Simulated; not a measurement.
# GeBaGaH, r2SCAN: a self-consistent calculation at fixed positions

Program: an electronic-structure code (development build), plane waves with its own PAW datasets. The cell is strained, with displaced atoms. It was generated, and needn't be a real material.

## Input

Lengths are in Å, energies in eV and positions fractional. Keys for the starting density, mixing and convergence are left out.

```yaml
crystal:
  lattice:
    - [2.149542, 3.730242, -0.001773]
    - [-2.153659, 3.732618, -0.001467]
    - [-0.000367, -0.00224, 5.147858]
  atoms:
    - { symbol: Ge, position: [0.360784, 0.323776, 0.440999] }
    - { symbol: Ba, position: [0.03397, 0.979218, 0.002445] }
    - { symbol: Ga, position: [0.699055, 0.624026, 0.552399] }
    - { symbol: H, position: [0.647666, 0.701681, 0.880334] }
kpoints:
  mp_grid: { grid: [5, 5, 4], shift: [0.0, 0.0, 0.0] }
magnetization:
  spin_polarized: false
scf:
  occupations: { method: fermi_dirac }
  lower_state_search: "off"
hamiltonian:
  pseudopotentials: { kind: paw }
  xc: r2scan
basis:
  ecutwfc: 500
```

## Result

- Free energy: -14075.8603 eV per cell, -3518.9651 eV per atom (its zero depends on the PAW datasets)
- Energy extrapolated to zero smearing: -14075.8583 eV per cell
- Valence electrons: 38
- k-points at the start of the run: 51
- Spin: not polarised

Electrons near each atom are the smooth valence density's integral over a sphere (radii in Å: Ge 1.40, Ba 1.40, Ga 1.40, H 0.66). The spheres may overlap, only waves up to 11 Å⁻¹ are summed, and the values aren't ionic charges.

| Atom | Electrons |
|---|---|
| Ge 1 | 13.06 |
| Ba 2 | 7.41 |
| Ga 3 | 12.21 |
| H 4 | 0.70 |

Long-wave Fourier components of the smooth valence density, as its integral over the cell times exp(-iG·r), in electrons:

| h k l | d, Å | Re | Im |
|---|---|---|---|
| 0 0 1 | 5.148 | -14.7 | -0.27 |
| 1 1 0 | 3.731 | -4.61 | -0.08 |
| 0 1 0 | 3.730 | -7.60 | -1.27 |
| 1 0 0 | 3.726 | -6.05 | 0.84 |
| 1 1 -1 | 3.022 | 4.25 | -1.09 |
| 0 1 -1 | 3.021 | 19.2 | 3.73 |
| 1 1 1 | 3.020 | 16.9 | -1.54 |
| 0 1 1 | 3.020 | 7.72 | 2.32 |
| 1 0 -1 | 3.019 | 17.6 | -2.52 |
| 1 0 1 | 3.018 | 5.61 | -0.51 |
| 0 0 2 | 2.574 | 15.4 | 1.42 |
| 1 2 0 | 2.155 | 16.5 | 1.89 |
| 2 1 0 | 2.153 | 16.4 | -3.55 |
| 1 -1 0 | 2.152 | 15.8 | -5.37 |

This state isn't known to be the ground state.
